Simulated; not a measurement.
# Au2H8K4, a composed functional: a self-consistent calculation at fixed positions

Program: an electronic-structure code (development build), plane waves with its own PAW datasets. The cell is a known structure type with other elements put in, at an estimated volume. It was generated, and needn't be a real material.

## Input

Lengths are in Å, energies in eV and positions fractional. Keys for the starting density, mixing and convergence are left out.

```yaml
crystal:
  lattice:
    - [5.692444, 0.0, 0.0]
    - [0.0, 5.692444, 0.0]
    - [0.0, 0.0, 8.244968]
  atoms:
    - { symbol: Au, position: [0.0, 0.0, 0.0] }
    - { symbol: Au, position: [0.5, 0.5, 0.5] }
    - { symbol: H, position: [0.201, 0.201, 0.0] }
    - { symbol: H, position: [0.299, 0.701, 0.5] }
    - { symbol: H, position: [0.799, 0.799, 0.0] }
    - { symbol: H, position: [0.701, 0.299, 0.5] }
    - { symbol: H, position: [0.0, 0.0, 0.195] }
    - { symbol: H, position: [0.5, 0.5, 0.695] }
    - { symbol: H, position: [0.5, 0.5, 0.305] }
    - { symbol: H, position: [0.0, 0.0, 0.805] }
    - { symbol: K, position: [0.0, 0.5, 0.25] }
    - { symbol: K, position: [0.0, 0.5, 0.75] }
    - { symbol: K, position: [0.5, 0.0, 0.25] }
    - { symbol: K, position: [0.5, 0.0, 0.75] }
kpoints:
  mp_grid: { grid: [3, 3, 3], shift: [0.0, 0.0, 0.0] }
magnetization:
  spin_polarized: false
scf:
  occupations: { method: fermi_dirac }
  lower_state_search: "off"
hamiltonian:
  pseudopotentials: { kind: paw }
  xc: { exchange: r2scan, correlation: pbe }
basis:
  ecutwfc: 500
```

## Result

- Free energy: -32623.7731 eV per cell, -2330.2695 eV per atom (its zero depends on the PAW datasets)
- Energy extrapolated to zero smearing: -32623.6920 eV per cell
- Valence electrons: 82
- k-points at the start of the run: 6
- Spin: not polarised

Electrons near each atom are the smooth valence density's integral over a sphere (radii in Å: Au 1.40, H 0.66, K 1.40). The spheres may overlap, only waves up to 11 Å⁻¹ are summed, and the values aren't ionic charges.

| Atom | Electrons |
|---|---|
| Au 1 | 18.38 |
| Au 2 | 18.38 |
| H 3 | 0.71 |
| H 4 | 0.71 |
| H 5 | 0.71 |
| H 6 | 0.71 |
| H 7 | 0.72 |
| H 8 | 0.72 |
| H 9 | 0.72 |
| H 10 | 0.72 |
| K 11 | 7.83 |
| K 12 | 7.83 |
| K 13 | 7.83 |
| K 14 | 7.83 |

Long-wave Fourier components of the smooth valence density, as its integral over the cell times exp(-iG·r), in electrons:

| h k l | d, Å | Re | Im |
|---|---|---|---|
| 0 1 1 | 4.684 | 33.0 | 0.00 |
| 0 1 -1 | 4.684 | 33.0 | 0.00 |
| 1 0 1 | 4.684 | 33.0 | 0.00 |
| 1 0 -1 | 4.684 | 33.0 | 0.00 |
| 0 0 2 | 4.122 | 4.72 | 0.00 |
| 1 1 0 | 4.025 | 7.39 | 0.00 |
| 1 -1 0 | 4.025 | 7.39 | 0.00 |
| 1 1 1 | 3.617 | -2.80 | 0.00 |
| 1 1 -1 | 3.617 | -2.80 | 0.00 |
| 1 -1 1 | 3.617 | 2.80 | 0.00 |
| 1 -1 -1 | 3.617 | 2.80 | 0.00 |
| 1 1 2 | 2.880 | 40.0 | 0.00 |
| 1 1 -2 | 2.880 | 40.0 | 0.00 |
| 1 -1 2 | 2.880 | 40.0 | 0.00 |

This state isn't known to be the ground state.
